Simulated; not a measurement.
# SnCs2Cl6Na, HSE06: a self-consistent calculation at fixed positions

Program: an electronic-structure code (development build), plane waves with its own PAW datasets. The cell is a known structure type with other elements put in, then strained and with its atoms displaced. It was generated, and needn't be a real material.

## Input

Lengths are in Å, energies in eV and positions fractional. Keys for the starting density, mixing and convergence are left out.

```yaml
crystal:
  lattice:
    - [-0.040627, 5.136678, 5.196119]
    - [5.383065, 0.014865, 5.140627]
    - [5.486208, 5.18433, -0.088278]
  atoms:
    - { symbol: Sn, position: [0.476956, 0.499334, 0.513745] }
    - { symbol: Cs, position: [0.239408, 0.254708, 0.241368] }
    - { symbol: Cs, position: [0.704637, 0.764448, 0.74974] }
    - { symbol: Cl, position: [0.758664, 0.270462, 0.235973] }
    - { symbol: Cl, position: [0.263597, 0.74445, 0.245311] }
    - { symbol: Cl, position: [0.302778, 0.694682, 0.785926] }
    - { symbol: Cl, position: [0.673459, 0.293508, 0.725795] }
    - { symbol: Cl, position: [0.310812, 0.246913, 0.764164] }
    - { symbol: Cl, position: [0.693152, 0.788425, 0.280599] }
    - { symbol: Na, position: [0.99303, 0.006347, 0.024482] }
kpoints:
  mp_grid: { grid: [2, 2, 2], shift: [0, 0, 0] }
magnetization:
  spin_polarized: false
scf:
  occupations: { method: fermi_dirac, width: 0.0314 }
hamiltonian:
  pseudopotentials: { kind: paw }
  xc: hse06
basis:
  ecutwfc: 420
```

## Result

The hybrid ran on the mesh above. Its free energy and density were then corrected to a 3×3×3 mesh, by adding the change that a PBE run showed between the two meshes.

- Free energy: -25359.9688 eV per cell, -2535.9969 eV per atom (its zero depends on the PAW datasets)
- Valence electrons: 83
- k-points at the start of the run: 8
- Spin: not polarised

Electrons near each atom are the smooth valence density's integral over a sphere (radii in Å: Sn 1.40, Cs 1.40, Cl 1.28, Na 1.40). The spheres may overlap, only waves up to 11 Å⁻¹ are summed, and the values aren't ionic charges.

| Atom | Electrons |
|---|---|
| Sn 1 | 12.60 |
| Cs 2 | 6.70 |
| Cs 3 | 6.70 |
| Cl 4 | 6.24 |
| Cl 5 | 6.28 |
| Cl 6 | 6.28 |
| Cl 7 | 6.50 |
| Cl 8 | 6.40 |
| Cl 9 | 6.25 |
| Na 10 | 8.30 |

Long-wave Fourier components of the smooth valence density, as its integral over the cell times exp(-iG·r), in electrons:

| h k l | d, Å | Re | Im |
|---|---|---|---|
| 0 0 1 | 6.174 | -2.88 | -0.51 |
| 1 0 0 | 6.100 | -14.3 | -1.81 |
| 1 1 1 | 6.040 | -6.76 | -1.73 |
| 0 1 0 | 6.020 | -6.36 | -0.51 |
| 0 1 1 | 5.453 | 17.6 | -5.71 |
| 1 1 0 | 5.211 | 18.5 | 1.57 |
| 1 0 1 | 5.153 | 18.2 | -10.1 |
| 1 0 -1 | 3.819 | 16.3 | 5.93 |
| 1 1 2 | 3.767 | 15.8 | -4.82 |
| 1 -1 0 | 3.724 | 16.7 | 4.69 |
| 1 2 1 | 3.718 | 16.5 | 4.16 |
| 0 1 -1 | 3.675 | 15.4 | 4.01 |
| 2 1 1 | 3.653 | 17.6 | -0.04 |
| 0 1 2 | 3.295 | -4.86 | -0.18 |

This state isn't known to be the ground state.
